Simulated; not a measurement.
# Ga2Ge2Li2, r2SCAN: a self-consistent calculation at fixed positions

Program: an electronic-structure code (development build), plane waves with its own PAW datasets. The cell matches entry 1534280 of the Crystallography Open Database, at 0.978 times its volume per atom.

## Input

Lengths are in Å, energies in eV and positions fractional. Keys for the starting density, mixing and convergence are left out.

```yaml
crystal:
  lattice:
    - [4.143443, 0.0, 0.0]
    - [-2.071722, 3.588331, 0.0]
    - [0.0, 0.0, 6.731731]
  atoms:
    - { symbol: Ga, position: [0.3333, 0.6667, 0.059] }
    - { symbol: Ga, position: [0.6666, 0.3333, 0.559] }
    - { symbol: Ge, position: [0.3333, 0.6667, 0.444] }
    - { symbol: Ge, position: [0.6666, 0.3333, 0.944] }
    - { symbol: Li, position: [0.0, 0.0, 0.247] }
    - { symbol: Li, position: [0.0, 0.0, 0.747] }
kpoints:
  mp_grid: { grid: [5, 5, 3], shift: [0.0, 0.0, 0.0] }
magnetization:
  spin_polarized: false
scf:
  occupations: { method: tetrahedron }
  lower_state_search: "off"
hamiltonian:
  pseudopotentials: { kind: paw }
  xc: r2scan
basis:
  ecutwfc: 500
```

## Result

- Free energy: -16598.3989 eV per cell, -2766.3998 eV per atom (its zero depends on the PAW datasets)
- Valence electrons: 60
- k-points at the start of the run: 24
- Spin: not polarised

Electrons near each atom are the smooth valence density's integral over a sphere (radii in Å: Ga 1.40, Ge 1.40, Li 1.40). The spheres may overlap, only waves up to 11 Å⁻¹ are summed, and the values aren't ionic charges.

| Atom | Electrons |
|---|---|
| Ga 1 | 12.26 |
| Ga 2 | 12.26 |
| Ge 3 | 13.19 |
| Ge 4 | 13.19 |
| Li 5 | 2.73 |
| Li 6 | 2.73 |

Long-wave Fourier components of the smooth valence density, as its integral over the cell times exp(-iG·r), in electrons:

| h k l | d, Å | Re | Im |
|---|---|---|---|
| 0 1 0 | 3.588 | -16.6 | 0.00 |
| 1 -1 0 | 3.588 | -16.7 | -0.01 |
| 1 0 0 | 3.588 | -16.7 | -0.01 |
| 0 0 2 | 3.366 | 26.1 | 0.20 |
| 0 1 1 | 3.167 | 11.9 | -1.18 |
| 0 1 -1 | 3.167 | -11.9 | -1.18 |
| 1 0 1 | 3.167 | -11.9 | 1.17 |
| 1 0 -1 | 3.167 | 11.9 | 1.18 |
| 1 -1 1 | 3.167 | 11.9 | -1.17 |
| 1 -1 -1 | 3.167 | -11.9 | -1.18 |
| 0 1 2 | 2.455 | -15.7 | -0.19 |
| 0 1 -2 | 2.455 | -15.7 | 0.19 |
| 1 0 2 | 2.455 | -15.7 | -0.20 |
| 1 0 -2 | 2.455 | -15.7 | 0.19 |

This state isn't known to be the ground state.
